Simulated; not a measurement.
# Mg4Zn8, a composed functional: a self-consistent calculation at fixed positions

Program: an electronic-structure code (development build), plane waves with its own PAW datasets. The cell is a slab in vacuum. It was generated, and needn't be a real material.

## Input

Lengths are in Å, energies in eV and positions fractional. Keys for the starting density, mixing and convergence are left out.

```yaml
crystal:
  lattice:
    - [8.531203, 0.0, 0.0]
    - [0.00616, -8.985971, 0.0]
    - [0.0, 0.0, 18.81427635]
  atoms:
    - { symbol: Mg, position: [0.089062, 0.702636, 0.5362468] }
    - { symbol: Mg, position: [0.596604, 0.055878, 0.53523695] }
    - { symbol: Mg, position: [0.446733, 0.701703, 0.54414419] }
    - { symbol: Mg, position: [0.926167, 0.06102, 0.53839087] }
    - { symbol: Zn, position: [0.984939, 0.396532, 0.5453717] }
    - { symbol: Zn, position: [0.475427, 0.380585, 0.54098731] }
    - { symbol: Zn, position: [0.274294, 0.938108, 0.4730136] }
    - { symbol: Zn, position: [0.771324, 0.542978, 0.54821542] }
    - { symbol: Zn, position: [0.25302, 0.443553, 0.46878467] }
    - { symbol: Zn, position: [0.741068, 0.301752, 0.45178458] }
    - { symbol: Zn, position: [0.243378, 0.191457, 0.5366229] }
    - { symbol: Zn, position: [0.737327, 0.814263, 0.46880318] }
kpoints:
  mp_grid: { grid: [2, 2, 1], shift: [0.5, 0.5, 0.0] }
magnetization:
  spin_polarized: false
scf:
  occupations: { method: fermi_dirac, width: 0.0227 }
  lower_state_search: "off"
hamiltonian:
  pseudopotentials: { kind: paw }
  xc:
    exchange: { pbe: { weight: 1.0, kappa: 1.244, mu: 0.2737 } }
    correlation: pbe
efield:
  axis: 3
  dipole_correction: true
basis:
  ecutwfc: 420
```

## Result

- Free energy: -34511.7065 eV per cell, -2875.9755 eV per atom (its zero depends on the PAW datasets)
- Energy extrapolated to zero smearing: -34511.6851 eV per cell
- Valence electrons: 136
- k-points at the start of the run: 2
- Spin: not polarised

Electrons near each atom are the smooth valence density's integral over a sphere (radii in Å: Mg 1.40, Zn 1.40). The spheres may overlap, only waves up to 11 Å⁻¹ are summed, and the values aren't ionic charges.

| Atom | Electrons |
|---|---|
| Mg 1 | 8.74 |
| Mg 2 | 8.79 |
| Mg 3 | 8.75 |
| Mg 4 | 8.76 |
| Zn 5 | 11.16 |
| Zn 6 | 11.11 |
| Zn 7 | 10.97 |
| Zn 8 | 11.11 |
| Zn 9 | 11.09 |
| Zn 10 | 10.91 |
| Zn 11 | 11.10 |
| Zn 12 | 10.93 |

Long-wave Fourier components of the smooth valence density, as its integral over the cell times exp(-iG·r), in electrons:

| h k l | d, Å | Re | Im |
|---|---|---|---|
| 0 0 1 | 18.814 | -130 | 11.9 |
| 0 0 2 | 9.407 | 114 | -21.9 |
| 0 1 0 | 8.986 | -11.7 | -11.0 |
| 1 0 0 | 8.531 | -1.66 | 0.79 |
| 0 1 1 | 8.109 | 12.0 | 6.47 |
| 0 1 -1 | 8.109 | 9.35 | 14.2 |
| 1 0 1 | 7.770 | 2.26 | 1.02 |
| 1 0 -1 | 7.770 | 1.04 | -1.46 |
| 0 1 2 | 6.498 | -10.5 | -1.26 |
| 0 1 -2 | 6.498 | -5.24 | -15.5 |
| 1 0 2 | 6.319 | -2.72 | -3.66 |
| 1 0 -2 | 6.319 | -0.53 | 0.98 |
| 0 0 3 | 6.271 | -91.0 | 29.0 |
| 1 1 0 | 6.189 | -5.03 | -3.37 |

This state isn't known to be the ground state.
